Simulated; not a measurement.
# SmO3V, PBE: a self-consistent calculation at fixed positions

Program: an electronic-structure code (development build), plane waves with its own PAW datasets. The cell is a known structure type with other elements put in, at an estimated volume. It was generated, and needn't be a real material.

## Input

Lengths are in Å, energies in eV and positions fractional. Keys for the starting density, mixing and convergence are left out.

```yaml
crystal:
  lattice:
    - [3.912335, 0.0, 0.0]
    - [0.0, 3.912335, 0.0]
    - [0.0, 0.0, 3.912335]
  atoms:
    - { symbol: Sm, position: [0.0, 0.0, 0.0] }
    - { symbol: O, position: [0.5, 0.5, 0.0] }
    - { symbol: O, position: [0.0, 0.5, 0.5] }
    - { symbol: O, position: [0.5, 0.0, 0.5] }
    - { symbol: V, position: [0.5, 0.5, 0.5] }
kpoints:
  mp_grid: { grid: [5, 5, 5], shift: [0.0, 0.0, 0.0] }
magnetization:
  spin_polarized: false
scf:
  occupations: { method: fermi_dirac }
  lower_state_search: "off"
hamiltonian:
  pseudopotentials: { kind: paw }
  xc: pbe
basis:
  ecutwfc: 420
```

## Result

- Free energy: -12861.2078 eV per cell, -2572.2416 eV per atom (its zero depends on the PAW datasets)
- Energy extrapolated to zero smearing: -12860.8235 eV per cell
- Valence electrons: 47
- k-points at the start of the run: 10
- Spin: not polarised

Electrons near each atom are the smooth valence density's integral over a sphere (radii in Å: Sm 1.40, O 0.95, V 1.40). The spheres may overlap, only waves up to 11 Å⁻¹ are summed, and the values aren't ionic charges.

| Atom | Electrons |
|---|---|
| Sm 1 | 13.59 |
| O 2 | 5.70 |
| O 3 | 5.70 |
| O 4 | 5.70 |
| V 5 | 13.25 |

Long-wave Fourier components of the smooth valence density, as the integral over the cell of the density times exp(-iG·r), in electrons:

| h k l | d, Å | Re | Im |
|---|---|---|---|
| 0 0 1 | 3.912 | -4.04 | 0.00 |
| 0 1 0 | 3.912 | -4.04 | 0.00 |
| 1 0 0 | 3.912 | -4.04 | 0.00 |
| 0 1 1 | 2.766 | 11.5 | 0.00 |
| 0 1 -1 | 2.766 | 11.5 | 0.00 |
| 1 0 1 | 2.766 | 11.5 | 0.00 |
| 1 0 -1 | 2.766 | 11.5 | 0.00 |
| 1 1 0 | 2.766 | 11.5 | 0.00 |
| 1 -1 0 | 2.766 | 11.5 | 0.00 |
| 1 1 1 | 2.259 | 10.3 | 0.00 |
| 1 1 -1 | 2.259 | 10.3 | 0.00 |
| 1 -1 1 | 2.259 | 10.3 | 0.00 |
| 1 -1 -1 | 2.259 | 10.3 | 0.00 |
| 0 0 2 | 1.956 | 19.2 | 0.00 |

This state isn't known to be the ground state. Spin polarisation was switched off, and a magnetic state may lie much lower.
